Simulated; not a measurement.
# Eu8Ge4, a composed functional: a self-consistent calculation at fixed positions

Program: an electronic-structure code (development build), plane waves with its own PAW datasets. The cell is a slab in vacuum. It was generated, and needn't be a real material.

## Input

Lengths are in Å, energies in eV and positions fractional. Keys for the starting density, mixing and convergence are left out.

```yaml
crystal:
  lattice:
    - [5.193706, 0.0, 0.0]
    - [0.344933, -8.070998, 0.0]
    - [0.0, 0.0, 19.923519]
  atoms:
    - { symbol: Eu, position: [0.240178, 0.019729, 0.087713] }
    - { symbol: Eu, position: [0.740099, 0.465432, 0.315682] }
    - { symbol: Eu, position: [0.207857, 0.519213, 0.145917] }
    - { symbol: Eu, position: [0.715801, 0.991933, 0.377527] }
    - { symbol: Ge, position: [0.18236, 0.238509, 0.415007] }
    - { symbol: Ge, position: [0.729106, 0.246108, 0.191073] }
    - { symbol: Ge, position: [0.223775, 0.751243, 0.274882] }
    - { symbol: Ge, position: [0.762103, 0.746708, 0.04354] }
    - { symbol: Eu, position: [0.222331, 0.159785, 0.269703] }
    - { symbol: Eu, position: [0.773361, 0.352765, 0.043392] }
    - { symbol: Eu, position: [0.196872, 0.653833, 0.431532] }
    - { symbol: Eu, position: [0.723361, 0.839322, 0.192654] }
kpoints:
  mp_grid: { grid: [4, 3, 1], shift: [0.0, 0.0, 0.0] }
magnetization:
  spin_polarized: false
scf:
  occupations: { method: methfessel_paxton, width: 0.098 }
  lower_state_search: "off"
hamiltonian:
  pseudopotentials: { kind: paw }
  xc:
    exchange: { pbe: { weight: 1.0, kappa: 0.806, mu: 0.1429 } }
    correlation: pbe
basis:
  ecutwfc: 420
```

## Result

- Free energy: -86379.9058 eV per cell, -7198.3255 eV per atom (its zero depends on the PAW datasets)
- Energy extrapolated to zero smearing: -86379.7666 eV per cell
- Valence electrons: 192
- k-points at the start of the run: 7
- Spin: not polarised

Electrons near each atom are the smooth valence density's integral over a sphere (radii in Å: Eu 1.40, Ge 1.40). The spheres may overlap, only waves up to 11 Å⁻¹ are summed, and the values aren't ionic charges.

| Atom | Electrons |
|---|---|
| Eu 1 | 14.66 |
| Eu 2 | 14.65 |
| Eu 3 | 14.66 |
| Eu 4 | 14.65 |
| Ge 5 | 12.66 |
| Ge 6 | 12.80 |
| Ge 7 | 12.74 |
| Ge 8 | 12.62 |
| Eu 9 | 14.74 |
| Eu 10 | 14.73 |
| Eu 11 | 14.67 |
| Eu 12 | 14.73 |

Long-wave Fourier components of the smooth valence density, as its integral over the cell times exp(-iG·r), in electrons:

| h k l | d, Å | Re | Im |
|---|---|---|---|
| 0 0 1 | 19.924 | 14.7 | -130 |
| 0 0 2 | 9.962 | -15.6 | -4.92 |
| 0 1 0 | 8.071 | -0.08 | -2.16 |
| 0 1 1 | 7.481 | -4.59 | -2.36 |
| 0 1 -1 | 7.481 | 1.75 | 4.17 |
| 0 0 3 | 6.641 | 10.8 | -35.8 |
| 0 1 2 | 6.271 | -3.23 | 4.39 |
| 0 1 -2 | 6.271 | -8.80 | 2.41 |
| 1 0 0 | 5.189 | 13.6 | 1.91 |
| 0 1 3 | 5.128 | -0.03 | -3.03 |
| 0 1 -3 | 5.128 | 0.66 | -4.24 |
| 1 0 1 | 5.021 | -3.55 | 17.4 |
| 1 0 -1 | 5.021 | -0.94 | 30.1 |
| 0 0 4 | 4.981 | -6.61 | -3.98 |

This state isn't known to be the ground state.
